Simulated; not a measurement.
# O6WBa2Ni, PBE with on-site exact exchange: a self-consistent calculation at fixed positions

Program: an electronic-structure code (development build), plane waves with its own PAW datasets. The cell is strained, with displaced atoms. It was generated, and needn't be a real material.

## Input

Lengths are in Å, energies in eV and positions fractional. Keys for the starting density, mixing and convergence are left out.

```yaml
crystal:
  lattice:
    - [0.03128, 4.071131, 4.014871]
    - [4.07971, -0.03382, 4.079971]
    - [3.994848, 4.051369, 0.051042]
  atoms:
    - { symbol: O, position: [0.770221, 0.241022, 0.225588] }
    - { symbol: O, position: [0.232039, 0.765257, 0.235231] }
    - { symbol: O, position: [0.232363, 0.771906, 0.764739] }
    - { symbol: O, position: [0.764754, 0.231501, 0.771533] }
    - { symbol: O, position: [0.235548, 0.228427, 0.76671] }
    - { symbol: O, position: [0.772195, 0.764365, 0.239514] }
    - { symbol: W, position: [0.00073, 0.008828, 0.002398] }
    - { symbol: Ba, position: [0.253025, 0.246637, 0.240741] }
    - { symbol: Ba, position: [0.749623, 0.740803, 0.752848] }
    - { symbol: Ni, position: [0.499526, 0.502109, 0.49925] }
kpoints:
  mp_grid: { grid: [4, 4, 4], shift: [0.5, 0.5, 0.5] }
magnetization:
  spin_polarized: true
scf:
  occupations: { method: fermi_dirac, width: 0.1065 }
hamiltonian:
  pseudopotentials: { kind: paw }
  xc: pbe
  hubbard:
    projectors: all-electron-ortho-atomic
    sites: [{ species: Ni, l: d, exx: { coeff: 0.14 } }]
basis:
  ecutwfc: 420
```

## Result

- Free energy: -31530.1389 eV per cell, -3153.0139 eV per atom (its zero depends on the PAW datasets)
- Energy extrapolated to zero smearing: -31530.1389 eV per cell
- Valence electrons: 88
- k-points at the start of the run: 32
- Spin: collinear
- Total spin moment of the cell: about 2.0 μB

Electrons near each atom are the smooth valence density's integral over a sphere (radii in Å: O 0.95, W 1.40, Ba 1.40, Ni 1.38). The spheres may overlap, only waves up to 11 Å⁻¹ are summed, and the values aren't ionic charges. The spin moments are the program's own, from other spheres that don't overlap.

| Atom | Electrons | Spin moment, μB |
|---|---|---|
| O 1 | 5.81 | 0.03 |
| O 2 | 5.76 | 0.04 |
| O 3 | 5.76 | 0.04 |
| O 4 | 5.76 | 0.04 |
| O 5 | 5.81 | 0.03 |
| O 6 | 5.76 | 0.04 |
| W 7 | 14.04 | 0.01 |
| Ba 8 | 7.42 | 0.00 |
| Ba 9 | 7.41 | 0.00 |
| Ni 10 | 17.19 | 1.71 |

Eigenvalues of the Hubbard occupation matrices (spin up; spin down):

- Ni 10 3d: 1.00 1.00 1.00 1.00 1.00; 0.14 0.15 0.99 0.99 0.99

Long-wave Fourier components of the smooth valence density, as its integral over the cell times exp(-iG·r), in electrons:

| h k l | d, Å | Re | Im |
|---|---|---|---|
| 0 1 0 | 4.736 | -2.22 | -0.31 |
| 1 1 1 | 4.684 | -1.74 | -0.66 |
| 1 0 0 | 4.635 | -1.96 | -0.12 |
| 0 0 1 | 4.605 | -1.54 | -0.21 |
| 1 0 1 | 4.078 | 24.3 | -0.31 |
| 1 1 0 | 4.021 | 24.3 | -1.32 |
| 0 1 1 | 4.020 | 24.3 | -1.39 |
| 1 2 1 | 2.885 | 17.9 | 0.01 |
| 1 -1 0 | 2.882 | 17.9 | -0.43 |
| 0 1 -1 | 2.868 | 17.7 | -1.65 |
| 2 1 1 | 2.858 | 17.8 | -0.23 |
| 1 1 2 | 2.844 | 17.6 | -0.45 |
| 1 0 -1 | 2.803 | 17.4 | 0.51 |
| 1 -1 1 | 2.470 | -7.43 | 0.01 |

This state isn't known to be the ground state.
